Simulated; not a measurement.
# Cu2FeC6N6, r2SCAN: a self-consistent calculation at fixed positions

Program: an electronic-structure code (development build), plane waves with its own PAW datasets. The cell is strained, with displaced atoms. It was generated, and needn't be a real material.

## Input

Lengths are in Å, energies in eV and positions fractional. Keys for the starting density, mixing and convergence are left out.

```yaml
crystal:
  lattice:
    - [-0.02722, 4.964553, 5.018351]
    - [5.011826, -0.012047, 5.003178]
    - [5.043911, 4.981464, -0.044131]
  atoms:
    - { symbol: Cu, position: [0.506819, 0.493398, 0.502842] }
    - { symbol: Cu, position: [0.249014, 0.246598, 0.23986] }
    - { symbol: Fe, position: [0.002945, 0.996628, 0.004851] }
    - { symbol: C, position: [0.803946, 0.197569, 0.191609] }
    - { symbol: C, position: [0.79383, 0.194161, 0.82246] }
    - { symbol: C, position: [0.195175, 0.809887, 0.802934] }
    - { symbol: C, position: [0.187073, 0.815686, 0.18398] }
    - { symbol: C, position: [0.808753, 0.807297, 0.188589] }
    - { symbol: C, position: [0.196694, 0.189343, 0.812937] }
    - { symbol: "N", position: [0.678814, 0.319435, 0.307399] }
    - { symbol: "N", position: [0.686089, 0.310563, 0.693142] }
    - { symbol: "N", position: [0.316933, 0.696963, 0.67824] }
    - { symbol: "N", position: [0.315247, 0.684191, 0.312633] }
    - { symbol: "N", position: [0.684382, 0.684906, 0.32406] }
    - { symbol: "N", position: [0.305034, 0.314563, 0.692298] }
kpoints:
  mp_grid: { grid: [3, 3, 3], shift: [0.5, 0.0, 0.0] }
magnetization:
  spin_polarized: false
scf:
  occupations: { method: cold, width: 0.0146 }
  lower_state_search: "off"
hamiltonian:
  pseudopotentials: { kind: paw }
  xc: r2scan
basis:
  ecutwfc: 500
```

## Result

- Free energy: -21554.4084 eV per cell, -1436.9606 eV per atom (its zero depends on the PAW datasets)
- Energy extrapolated to zero smearing: -21554.4082 eV per cell
- Valence electrons: 108
- k-points at the start of the run: 14
- Spin: not polarised

Electrons near each atom are the smooth valence density's integral over a sphere (radii in Å: Cu 1.40, Fe 1.40, C 1.06, N 1.02). The spheres may overlap, only waves up to 11 Å⁻¹ are summed, and the values aren't ionic charges.

| Atom | Electrons |
|---|---|
| Cu 1 | 20.21 |
| Cu 2 | 17.63 |
| Fe 3 | 17.27 |
| C 4 | 4.45 |
| C 5 | 4.51 |
| C 6 | 4.44 |
| C 7 | 4.26 |
| C 8 | 4.28 |
| C 9 | 4.54 |
| N 10 | 5.32 |
| N 11 | 5.38 |
| N 12 | 5.30 |
| N 13 | 5.13 |
| N 14 | 5.22 |
| N 15 | 5.35 |

Long-wave Fourier components of the smooth valence density, as its integral over the cell times exp(-iG·r), in electrons:

| h k l | d, Å | Re | Im |
|---|---|---|---|
| 0 0 1 | 5.829 | -4.51 | -17.2 |
| 1 0 0 | 5.803 | -6.59 | -16.7 |
| 0 1 0 | 5.780 | -5.61 | -17.5 |
| 1 1 1 | 5.762 | -7.07 | 17.0 |
| 0 1 1 | 5.041 | 33.4 | -1.85 |
| 1 1 0 | 5.032 | 33.4 | -0.81 |
| 1 0 1 | 4.979 | 33.4 | -2.57 |
| 1 0 -1 | 3.583 | 37.9 | -0.81 |
| 0 1 -1 | 3.550 | 38.1 | -0.52 |
| 1 1 2 | 3.544 | 37.3 | 0.33 |
| 1 -1 0 | 3.541 | 37.6 | -2.61 |
| 1 2 1 | 3.541 | 37.0 | 2.42 |
| 2 1 1 | 3.529 | 37.0 | -0.06 |
| 0 1 2 | 3.048 | -3.80 | 14.4 |

This state isn't known to be the ground state.
